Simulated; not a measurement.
# GdPb3, PBE: a self-consistent calculation at fixed positions

Program: an electronic-structure code (development build), plane waves with its own PAW datasets. The cell is disordered. It was generated, and needn't be a real material.

## Input

Lengths are in Å, energies in eV and positions fractional. Keys for the starting density, mixing and convergence are left out.

```yaml
crystal:
  lattice:
    - [4.724533, 0.997141, -0.831078]
    - [0.187141, 5.193618, -1.186428]
    - [0.1848, 0.227778, 4.69552]
  atoms:
    - { symbol: Gd, position: [0.271765, 0.305237, 0.079527] }
    - { symbol: Pb, position: [0.940385, 0.84166, 0.846213] }
    - { symbol: Pb, position: [0.82984, 0.271103, 0.519992] }
    - { symbol: Pb, position: [0.614088, 0.758349, 0.286296] }
kpoints:
  mp_grid: { grid: [4, 4, 4], shift: [0.0, 0.0, 0.5] }
magnetization:
  spin_polarized: false
scf:
  occupations: { method: fermi_dirac }
  lower_state_search: "off"
hamiltonian:
  pseudopotentials: { kind: paw }
  xc: pbe
basis:
  ecutwfc: 420
```

## Result

- Free energy: -45044.1863 eV per cell, -11261.0466 eV per atom (its zero depends on the PAW datasets)
- Energy extrapolated to zero smearing: -45043.7414 eV per cell
- Valence electrons: 60
- k-points at the start of the run: 32
- Spin: not polarised

Electrons near each atom are the smooth valence density's integral over a sphere (radii in Å: Gd 1.40, Pb 1.40). The spheres may overlap, only waves up to 11 Å⁻¹ are summed, and the values aren't ionic charges.

| Atom | Electrons |
|---|---|
| Gd 1 | 15.88 |
| Pb 2 | 12.18 |
| Pb 3 | 12.20 |
| Pb 4 | 12.19 |

Long-wave Fourier components of the smooth valence density, as the integral over the cell of the density times exp(-iG·r), in electrons:

| h k l | d, Å | Re | Im |
|---|---|---|---|
| 0 1 0 | 5.077 | 0.19 | -4.30 |
| 1 0 0 | 4.703 | 5.04 | 6.19 |
| 0 0 1 | 4.619 | 5.36 | -6.93 |
| 1 1 0 | 3.994 | -8.38 | 2.75 |
| 0 1 -1 | 3.698 | 2.08 | -4.31 |
| 1 0 -1 | 3.433 | 4.14 | -31.1 |
| 1 1 -1 | 3.338 | -3.95 | 2.83 |
| 0 1 1 | 3.191 | -1.68 | 5.52 |
| 1 0 1 | 3.173 | -2.89 | -2.83 |
| 1 -1 0 | 3.081 | 14.3 | 6.61 |
| 1 1 1 | 2.780 | -18.9 | 23.6 |
| 1 -1 1 | 2.609 | 24.3 | -8.40 |
| 0 2 0 | 2.538 | -21.5 | 13.6 |
| 1 -1 -1 | 2.520 | 7.12 | 0.88 |

This state isn't known to be the ground state. Spin polarisation was switched off, and a magnetic state may lie much lower.
